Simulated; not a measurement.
# MnBr2O2H4, PBE +U: a self-consistent calculation at fixed positions

Program: an electronic-structure code (development build), plane waves with its own PAW datasets. The cell is a known structure type with other elements put in, at an estimated volume. It was generated, and needn't be a real material.

## Input

Lengths are in Å, energies in eV and positions fractional. Keys for the starting density, mixing and convergence are left out.

```yaml
crystal:
  lattice:
    - [3.80588404, 4.52041849, 0.0]
    - [3.80588404, -4.52041849, 0.0]
    - [0.57161701, 0.0, -3.74868023]
  atoms:
    - { symbol: Mn, position: [0.0, 0.0, 0.0], spin: 4.5 }
    - { symbol: Br, position: [0.24089, 0.24089, 0.4415] }
    - { symbol: Br, position: [0.75911, 0.75911, 0.5585] }
    - { symbol: O, position: [0.24432, 0.75568, 0.0] }
    - { symbol: O, position: [0.75568, 0.24432, 0.0] }
    - { symbol: H, position: [0.408189, 0.786764, 0.889308] }
    - { symbol: H, position: [0.213236, 0.591811, 0.110692] }
    - { symbol: H, position: [0.591811, 0.213236, 0.110692] }
    - { symbol: H, position: [0.786764, 0.408189, 0.889308] }
kpoints:
  mp_grid: { grid: [3, 3, 5], shift: [0.5, 0.5, 0.0] }
magnetization:
  spin_polarized: true
scf:
  occupations: { method: cold, width: 0.1202 }
  lower_state_search: "off"
hamiltonian:
  pseudopotentials: { kind: paw }
  xc: pbe
  hubbard:
    projectors: all-electron-ortho-atomic
    sites: [{ species: Mn, l: d, u_eff: 1.67 }]
basis:
  ecutwfc: 420
```

## Result

- Free energy: -10666.6514 eV per cell, -1185.1835 eV per atom (its zero depends on the PAW datasets)
- Energy extrapolated to zero smearing: -10666.6514 eV per cell
- Valence electrons: 45
- k-points at the start of the run: 16
- Spin: collinear
- Total spin moment of the cell: about 5.0 μB

Electrons near each atom are the smooth valence density's integral over a sphere (radii in Å: Mn 1.40, Br 1.40, O 0.95, H 0.66). The spheres may overlap, only waves up to 11 Å⁻¹ are summed, and the values aren't ionic charges. The spin moments are the program's own, from other spheres that don't overlap.

| Atom | Electrons | Spin moment, μB |
|---|---|---|
| Mn 1 | 13.93 | 4.19 |
| Br 2 | 6.16 | 0.05 |
| Br 3 | 6.16 | 0.05 |
| O 4 | 5.96 | 0.01 |
| O 5 | 5.96 | 0.01 |
| H 6 | 0.97 | 0.00 |
| H 7 | 0.97 | 0.00 |
| H 8 | 0.97 | 0.00 |
| H 9 | 0.97 | 0.00 |

Eigenvalues of the Hubbard occupation matrices (spin up; spin down):

- Mn 1 3d: 0.99 0.99 1.00 1.00 1.00; 0.02 0.03 0.03 0.10 0.13

Long-wave Fourier components of the smooth valence density, as its integral over the cell times exp(-iG·r), in electrons:

| h k l | d, Å | Re | Im |
|---|---|---|---|
| 0 1 0 | 5.784 | 13.3 | 0.00 |
| 1 0 0 | 5.784 | 13.3 | 0.00 |
| 1 -1 0 | 4.520 | 9.18 | 0.00 |
| 1 1 0 | 3.762 | 14.5 | 0.00 |
| 0 0 1 | 3.749 | 15.8 | 0.00 |
| 0 1 1 | 3.326 | 7.56 | 0.00 |
| 1 0 1 | 3.326 | 7.56 | 0.00 |
| 0 1 -1 | 2.991 | 12.2 | 0.00 |
| 1 0 -1 | 2.991 | 12.2 | 0.00 |
| 0 2 0 | 2.892 | -4.61 | 0.00 |
| 2 0 0 | 2.892 | -4.61 | 0.00 |
| 1 -1 1 | 2.886 | -4.69 | 0.00 |
| 1 -1 -1 | 2.886 | -4.69 | 0.00 |
| 1 1 1 | 2.882 | 25.0 | 0.00 |

This state isn't known to be the ground state.
